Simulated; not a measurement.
# PbTiO3, B3LYP: a self-consistent calculation at fixed positions

Program: an electronic-structure code (development build), plane waves with its own PAW datasets. The cell is strained, with displaced atoms. It was generated, and needn't be a real material.

## Input

Lengths are in Å, energies in eV and positions fractional. Keys for the starting density, mixing and convergence are left out.

```yaml
crystal:
  lattice:
    - [3.804717, 0.017935, -0.060451]
    - [0.017935, 4.01536, 0.066584]
    - [-0.062516, 0.068859, 3.986597]
  atoms:
    - { symbol: Pb, position: [0.954084, 0.992998, 0.010862], spin: 0.0 }
    - { symbol: Ti, position: [0.523372, 0.507288, 0.523265], spin: 1.0 }
    - { symbol: O, position: [0.517697, 0.497784, 0.072606], spin: 0.0 }
    - { symbol: O, position: [0.5018, 0.030152, 0.577208], spin: 0.0 }
    - { symbol: O, position: [0.013468, 0.499304, 0.580947], spin: 0.0 }
kpoints:
  mp_grid: { grid: [3, 3, 3], shift: [0, 0, 0] }
magnetization:
  spin_polarized: true
scf:
  occupations: { method: fermi_dirac }
hamiltonian:
  pseudopotentials: { kind: paw }
  xc: b3lyp
basis:
  ecutwfc: 420
```

## Result

The hybrid ran on the mesh above. Its free energy and density were then corrected to a 5×5×5 mesh, by adding the change that a BLYP run showed between the two meshes.

- Free energy: -16138.9688 eV per cell, -3227.7938 eV per atom (its zero depends on the PAW datasets)
- Valence electrons: 44
- k-points at the start of the run: 14
- Spin: collinear, with every site's spin moment under 0.01 μB

Electrons near each atom are the smooth valence density's integral over a sphere (radii in Å: Pb 1.40, Ti 1.40, O 0.95). The spheres may overlap, only waves up to 11 Å⁻¹ are summed, and the values aren't ionic charges.

| Atom | Electrons |
|---|---|
| Pb 1 | 11.83 |
| Ti 2 | 12.10 |
| O 3 | 5.78 |
| O 4 | 5.75 |
| O 5 | 5.80 |

Long-wave Fourier components of the smooth valence density, as the integral over the cell of the density times exp(-iG·r), in electrons:

| h k l | d, Å | Re | Im |
|---|---|---|---|
| 0 1 0 | 4.013 | -4.44 | -0.29 |
| 0 0 1 | 3.983 | -3.58 | 3.21 |
| 1 0 0 | 3.803 | -4.58 | 3.98 |
| 0 1 1 | 2.877 | 10.3 | 1.05 |
| 1 0 -1 | 2.796 | 9.04 | 1.11 |
| 0 1 -1 | 2.780 | 9.29 | 0.37 |
| 1 1 0 | 2.775 | 8.80 | 1.73 |
| 1 -1 0 | 2.747 | 8.95 | 0.00 |
| 1 0 1 | 2.708 | 9.44 | 2.14 |
| 1 -1 -1 | 2.312 | 9.27 | 6.43 |
| 1 1 1 | 2.277 | 8.76 | -3.02 |
| 1 1 -1 | 2.276 | 9.49 | 6.15 |
| 1 -1 1 | 2.214 | 8.95 | -2.77 |
| 0 2 0 | 2.007 | 18.2 | -1.10 |

This state isn't known to be the ground state. A hybrid can settle in a wrong state on a partly filled d or f shell, so these values are doubtful.
